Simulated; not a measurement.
# YNi2Al3, ωPBEh: a self-consistent calculation at fixed positions

Program: an electronic-structure code (development build), plane waves with its own PAW datasets. The cell is a known structure type with other elements put in, at an estimated volume. It was generated, and needn't be a real material.

## Input

Lengths are in Å, energies in eV and positions fractional. Keys for the starting density, mixing and convergence are left out.

```yaml
crystal:
  lattice:
    - [5.249007, 0.0, 0.0]
    - [-2.624504, 4.545778, 0.0]
    - [0.0, 0.0, 4.082572]
  atoms:
    - { symbol: "Y", position: [0.0, 0.0, 0.0] }
    - { symbol: Ni, position: [0.3333, 0.6667, 0.0] }
    - { symbol: Ni, position: [0.6666, 0.3333, 0.0] }
    - { symbol: Al, position: [0.5, 0.0, 0.5] }
    - { symbol: Al, position: [0.5, 0.5, 0.5] }
    - { symbol: Al, position: [0.0, 0.5, 0.5] }
kpoints:
  mp_grid: { grid: [2, 2, 3], shift: [0, 0, 0] }
magnetization:
  spin_polarized: false
scf:
  occupations: { method: fermi_dirac }
hamiltonian:
  pseudopotentials: { kind: paw }
  xc: wpbeh
basis:
  ecutwfc: 420
```

## Result

The hybrid ran on the mesh above. Its free energy and density were then corrected to a 4×4×5 mesh, by adding the change that a PBE run showed between the two meshes.

- Free energy: -17145.7459 eV per cell, -2857.6243 eV per atom (its zero depends on the PAW datasets)
- Valence electrons: 56
- k-points at the start of the run: 6
- Spin: not polarised

Electrons near each atom are the smooth valence density's integral over a sphere (radii in Å: Y 1.40, Ni 1.38, Al 1.40). The spheres may overlap, only waves up to 11 Å⁻¹ are summed, and the values aren't ionic charges.

| Atom | Electrons |
|---|---|
| Y 1 | 8.76 |
| Ni 2 | 17.80 |
| Ni 3 | 17.80 |
| Al 4 | 2.36 |
| Al 5 | 2.36 |
| Al 6 | 2.36 |

Long-wave Fourier components of the smooth valence density, as its integral over the cell times exp(-iG·r), in electrons:

| h k l | d, Å | Re | Im |
|---|---|---|---|
| 0 1 0 | 4.546 | -9.80 | 0.00 |
| 1 0 0 | 4.546 | -9.80 | 0.00 |
| 1 -1 0 | 4.546 | -9.80 | 0.00 |
| 0 0 1 | 4.083 | 34.1 | 0.00 |
| 0 1 1 | 3.037 | -7.97 | 0.00 |
| 0 1 -1 | 3.037 | -7.97 | 0.00 |
| 1 0 1 | 3.037 | -7.98 | 0.00 |
| 1 0 -1 | 3.037 | -7.98 | 0.00 |
| 1 -1 1 | 3.037 | -7.98 | 0.00 |
| 1 -1 -1 | 3.037 | -7.98 | 0.00 |
| 1 -2 0 | 2.624 | 29.6 | 0.01 |
| 1 1 0 | 2.624 | 29.6 | 0.01 |
| 2 -1 0 | 2.624 | 29.6 | 0.02 |
| 0 2 0 | 2.273 | -8.09 | 0.00 |

This state isn't known to be the ground state.
